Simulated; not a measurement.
# TeCu2Na2O6, r2SCAN: a self-consistent calculation at fixed positions

Program: an electronic-structure code (development build), plane waves with its own PAW datasets. The cell is a slab in vacuum. It was generated, and needn't be a real material.

## Input

Lengths are in Å, energies in eV and positions fractional. Keys for the starting density, mixing and convergence are left out.

```yaml
crystal:
  lattice:
    - [8.677777, 0.0, 0.0]
    - [-0.516311, 5.144851, 0.0]
    - [0.0, 0.0, 19.47017973]
  atoms:
    - { symbol: Te, position: [0.06031, 0.955697, 0.45084661] }
    - { symbol: Cu, position: [0.209044, 0.503535, 0.49837697], spin: 1.0 }
    - { symbol: Cu, position: [0.350545, 0.059399, 0.5466386], spin: -1.0 }
    - { symbol: Na, position: [0.690736, 0.014986, 0.4947127] }
    - { symbol: Na, position: [0.859219, 0.553524, 0.54720069] }
    - { symbol: O, position: [0.958865, 0.227517, 0.48871705] }
    - { symbol: O, position: [0.450918, 0.754728, 0.51352025] }
    - { symbol: O, position: [0.59355, 0.302567, 0.56343495] }
    - { symbol: O, position: [0.089129, 0.778192, 0.53843728] }
    - { symbol: O, position: [0.861986, 0.728116, 0.43656505] }
    - { symbol: O, position: [0.272357, 0.185276, 0.4563695] }
kpoints:
  mp_grid: { grid: [2, 4, 1], shift: [0.5, 0.0, 0.0] }
magnetization:
  spin_polarized: true
scf:
  occupations: { method: fermi_dirac, width: 0.086 }
hamiltonian:
  pseudopotentials: { kind: paw }
  xc: r2scan
efield:
  axis: 3
  dipole_correction: true
basis:
  ecutwfc: 500
```

## Result

- Free energy: -26635.2554 eV per cell, -2421.3869 eV per atom (its zero depends on the PAW datasets)
- Energy extrapolated to zero smearing: -26635.2282 eV per cell
- Valence electrons: 108
- k-points at the start of the run: 4
- Spin: collinear
- Total spin moment of the cell: about -4.0 μB

Electrons near each atom are the smooth valence density's integral over a sphere (radii in Å: Te 1.40, Cu 1.40, Na 1.40, O 0.95). The spheres may overlap, only waves up to 11 Å⁻¹ are summed, and the values aren't ionic charges. The spin moments are the program's own, from other spheres that don't overlap.

| Atom | Electrons | Spin moment, μB |
|---|---|---|
| Te 1 | 14.57 | -0.02 |
| Cu 2 | 18.38 | -0.49 |
| Cu 3 | 18.26 | -0.51 |
| Na 4 | 8.34 | 0.00 |
| Na 5 | 8.38 | 0.00 |
| O 6 | 5.69 | -0.09 |
| O 7 | 5.38 | -0.82 |
| O 8 | 5.31 | -1.03 |
| O 9 | 5.69 | -0.07 |
| O 10 | 5.56 | -0.37 |
| O 11 | 5.61 | -0.32 |

Long-wave Fourier components of the smooth valence density, as its integral over the cell times exp(-iG·r), in electrons:

| h k l | d, Å | Re | Im |
|---|---|---|---|
| 0 0 1 | 19.470 | -104 | 2.58 |
| 0 0 2 | 9.735 | 91.6 | -5.08 |
| 1 0 0 | 8.634 | 12.8 | -24.6 |
| 1 0 1 | 7.893 | -11.4 | 15.8 |
| 1 0 -1 | 7.893 | -13.0 | 32.5 |
| 0 0 3 | 6.490 | -74.0 | 7.35 |
| 1 0 2 | 6.460 | 9.03 | -7.43 |
| 1 0 -2 | 6.460 | 12.1 | -38.0 |
| 1 0 3 | 5.188 | -6.01 | 0.83 |
| 1 0 -3 | 5.188 | -10.4 | 40.1 |
| 0 1 0 | 5.145 | 12.8 | 0.30 |
| 0 1 1 | 4.974 | -9.14 | -2.34 |
| 0 1 -1 | 4.974 | -14.5 | 1.87 |
| 0 0 4 | 4.867 | 53.7 | -9.14 |

This state isn't known to be the ground state.
